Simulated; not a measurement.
# Co3S2Sn2, PBE: a self-consistent calculation at fixed positions

Program: an electronic-structure code (development build), plane waves with its own PAW datasets. The cell is strained, with displaced atoms. It was generated, and needn't be a real material.

## Input

Lengths are in Å, energies in eV and positions fractional. Keys for the starting density, mixing and convergence are left out.

```yaml
crystal:
  lattice:
    - [2.724178, 4.620398, 0.116218]
    - [-2.616856, 4.558435, 0.031845]
    - [0.03314, -2.989786, 4.273586]
  atoms:
    - { symbol: Co, position: [0.971452, 0.994652, 0.465405] }
    - { symbol: Co, position: [0.526111, 0.9359, 0.528341] }
    - { symbol: Co, position: [0.050299, 0.539463, 0.571858] }
    - { symbol: S, position: [0.229647, 0.284423, 0.879332] }
    - { symbol: S, position: [0.703489, 0.686572, 0.133425] }
    - { symbol: Sn, position: [0.504025, 0.460261, 0.446468] }
    - { symbol: Sn, position: [0.985031, 0.030837, 0.017638] }
kpoints:
  mp_grid: { grid: [4, 4, 4], shift: [0.0, 0.5, 0.0] }
magnetization:
  spin_polarized: false
scf:
  occupations: { method: gaussian, width: 0.1032 }
  lower_state_search: "off"
hamiltonian:
  pseudopotentials: { kind: paw }
  xc: pbe
basis:
  ecutwfc: 420
```

## Result

- Free energy: -29231.6861 eV per cell, -4175.9552 eV per atom (its zero depends on the PAW datasets)
- Energy extrapolated to zero smearing: -29231.6667 eV per cell
- Valence electrons: 91
- k-points at the start of the run: 32
- Spin: not polarised

Electrons near each atom are the smooth valence density's integral over a sphere (radii in Å: Co 1.39, S 1.32, Sn 1.40). The spheres may overlap, only waves up to 11 Å⁻¹ are summed, and the values aren't ionic charges.

| Atom | Electrons |
|---|---|
| Co 1 | 17.22 |
| Co 2 | 17.04 |
| Co 3 | 17.08 |
| S 4 | 5.60 |
| S 5 | 5.50 |
| Sn 6 | 12.44 |
| Sn 7 | 12.37 |

Long-wave Fourier components of the smooth valence density, as its integral over the cell times exp(-iG·r), in electrons:

| h k l | d, Å | Re | Im |
|---|---|---|---|
| 1 0 0 | 4.447 | 13.2 | 1.59 |
| 0 0 1 | 4.320 | -35.6 | 1.01 |
| 0 1 0 | 4.295 | 11.5 | 5.07 |
| 1 1 -1 | 4.281 | 10.4 | 4.63 |
| 1 1 0 | 3.801 | 1.11 | 6.42 |
| 0 1 -1 | 3.753 | 1.29 | -4.67 |
| 1 0 -1 | 3.708 | -0.62 | -3.89 |
| 1 0 1 | 2.716 | 8.91 | 2.26 |
| 2 1 -1 | 2.679 | 5.49 | -8.11 |
| 1 -1 0 | 2.669 | 7.89 | 9.55 |
| 0 1 1 | 2.629 | 0.85 | -11.2 |
| 1 2 -1 | 2.628 | 2.98 | 13.8 |
| 1 1 -2 | 2.607 | 5.64 | -14.7 |
| 2 1 0 | 2.323 | 15.2 | 12.6 |

This state isn't known to be the ground state.
